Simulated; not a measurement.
# CuPtMg2O6Ni2, r2SCAN: a self-consistent calculation at fixed positions

Program: an electronic-structure code (development build), plane waves with its own PAW datasets. The cell is a stack of two films. It was generated, and needn't be a real material.

## Input

Lengths are in Å, energies in eV and positions fractional. Keys for the starting density, mixing and convergence are left out.

```yaml
crystal:
  lattice:
    - [5.239937, -0.035282, -0.142362]
    - [-0.053043, 4.01277, 0.003728]
    - [-0.20944, 0.00575, 7.45729]
  atoms:
    - { symbol: Cu, position: [0.326206, 0.158313, 0.183754] }
    - { symbol: Pt, position: [0.784446, 0.630055, 0.154027] }
    - { symbol: Mg, position: [0.588235, 0.14225, 0.86949] }
    - { symbol: Mg, position: [0.584881, 0.630961, 0.460527] }
    - { symbol: O, position: [0.338815, 0.64847, 0.764308] }
    - { symbol: O, position: [0.327152, 0.125167, 0.568092] }
    - { symbol: O, position: [0.083569, 0.658087, 0.487457] }
    - { symbol: O, position: [0.834916, 0.152759, 0.580688] }
    - { symbol: O, position: [0.867967, 0.654889, 0.77329] }
    - { symbol: O, position: [0.083232, 0.159168, 0.857327] }
    - { symbol: Ni, position: [0.067577, 0.391813, 0.656211] }
    - { symbol: Ni, position: [0.084323, 0.891007, 0.664975] }
kpoints:
  mp_grid: { grid: [4, 5, 3], shift: [0.5, 0.5, 0.0] }
magnetization:
  spin_polarized: false
scf:
  occupations: { method: fermi_dirac, width: 0.125 }
  lower_state_search: "off"
hamiltonian:
  pseudopotentials: { kind: paw }
  xc: r2scan
basis:
  ecutwfc: 500
```

## Result

- Free energy: -38109.4789 eV per cell, -3175.7899 eV per atom (its zero depends on the PAW datasets)
- Energy extrapolated to zero smearing: -38109.3514 eV per cell
- Valence electrons: 129
- k-points at the start of the run: 30
- Spin: not polarised

Electrons near each atom are the smooth valence density's integral over a sphere (radii in Å: Cu 1.40, Pt 1.40, Mg 1.40, O 0.95, Ni 1.38). The spheres may overlap, only waves up to 11 Å⁻¹ are summed, and the values aren't ionic charges.

| Atom | Electrons |
|---|---|
| Cu 1 | 17.87 |
| Pt 2 | 16.68 |
| Mg 3 | 8.61 |
| Mg 4 | 8.70 |
| O 5 | 5.69 |
| O 6 | 5.70 |
| O 7 | 5.93 |
| O 8 | 5.88 |
| O 9 | 5.79 |
| O 10 | 5.71 |
| Ni 11 | 21.65 |
| Ni 12 | 21.84 |

Long-wave Fourier components of the smooth valence density, as its integral over the cell times exp(-iG·r), in electrons:

| h k l | d, Å | Re | Im |
|---|---|---|---|
| 0 0 1 | 7.449 | -15.1 | 23.7 |
| 1 0 0 | 5.233 | 19.7 | -12.6 |
| 1 0 -1 | 4.398 | -25.6 | -18.9 |
| 1 0 1 | 4.175 | -5.40 | 37.6 |
| 0 1 0 | 4.012 | -0.35 | -3.52 |
| 0 0 2 | 3.724 | -21.6 | -38.7 |
| 0 1 1 | 3.534 | 5.15 | -4.32 |
| 0 1 -1 | 3.531 | 5.42 | -11.8 |
| 1 -1 0 | 3.215 | 11.5 | -23.8 |
| 1 1 0 | 3.154 | -23.3 | -8.52 |
| 1 0 -2 | 3.117 | 4.26 | 34.5 |
| 1 -1 -1 | 2.990 | 20.9 | 6.10 |
| 1 0 2 | 2.958 | -22.3 | -11.3 |
| 1 1 -1 | 2.939 | -4.07 | -18.6 |

This state isn't known to be the ground state.
